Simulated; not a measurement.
# SrF2, LDA: a self-consistent calculation at fixed positions

Program: an electronic-structure code (development build), plane waves with its own PAW datasets. The cell is a known structure type with other elements put in, at an estimated volume. It was generated, and needn't be a real material.

## Input

Lengths are in Å, energies in eV and positions fractional. Keys for the starting density, mixing and convergence are left out.

```yaml
crystal:
  lattice:
    - [0.0, 3.001884, 3.001884]
    - [3.001884, 0.0, 3.001884]
    - [3.001884, 3.001884, 0.0]
  atoms:
    - { symbol: Sr, position: [0.0, 0.0, 0.0] }
    - { symbol: F, position: [0.25, 0.25, 0.25] }
    - { symbol: F, position: [0.75, 0.75, 0.75] }
kpoints:
  mp_grid: { grid: [5, 5, 5], shift: [0.0, 0.0, 0.0] }
magnetization:
  spin_polarized: false
scf:
  occupations: { method: fermi_dirac, width: 0.0203 }
  lower_state_search: "off"
hamiltonian:
  pseudopotentials: { kind: paw }
  xc: lda
basis:
  ecutwfc: 420
```

## Result

- Free energy: -5037.9922 eV per cell, -1679.3307 eV per atom (its zero depends on the PAW datasets)
- Energy extrapolated to zero smearing: -5037.9922 eV per cell
- Valence electrons: 24
- k-points at the start of the run: 10
- Spin: not polarised

Electrons near each atom are the smooth valence density's integral over a sphere (radii in Å: Sr 1.40, F 0.96). The spheres may overlap, only waves up to 11 Å⁻¹ are summed, and the values aren't ionic charges.

| Atom | Electrons |
|---|---|
| Sr 1 | 7.98 |
| F 2 | 6.67 |
| F 3 | 6.67 |

Long-wave Fourier components of the smooth valence density, as its integral over the cell times exp(-iG·r), in electrons:

| h k l | d, Å | Re | Im |
|---|---|---|---|
| 0 1 0 | 3.466 | 5.44 | 0.00 |
| 1 0 0 | 3.466 | 5.44 | 0.00 |
| 1 1 1 | 3.466 | 5.44 | 0.00 |
| 0 0 1 | 3.466 | 5.44 | 0.00 |
| 0 1 1 | 3.002 | -6.44 | 0.00 |
| 1 0 1 | 3.002 | -6.44 | 0.00 |
| 1 1 0 | 3.002 | -6.44 | 0.00 |
| 1 1 2 | 2.123 | 11.1 | 0.00 |
| 1 2 1 | 2.123 | 11.1 | 0.00 |
| 1 -1 0 | 2.123 | 11.1 | 0.00 |
| 2 1 1 | 2.123 | 11.1 | 0.00 |
| 0 1 -1 | 2.123 | 11.1 | 0.00 |
| 1 0 -1 | 2.123 | 11.1 | 0.00 |
| 2 2 1 | 1.810 | 1.75 | 0.00 |

This state isn't known to be the ground state.
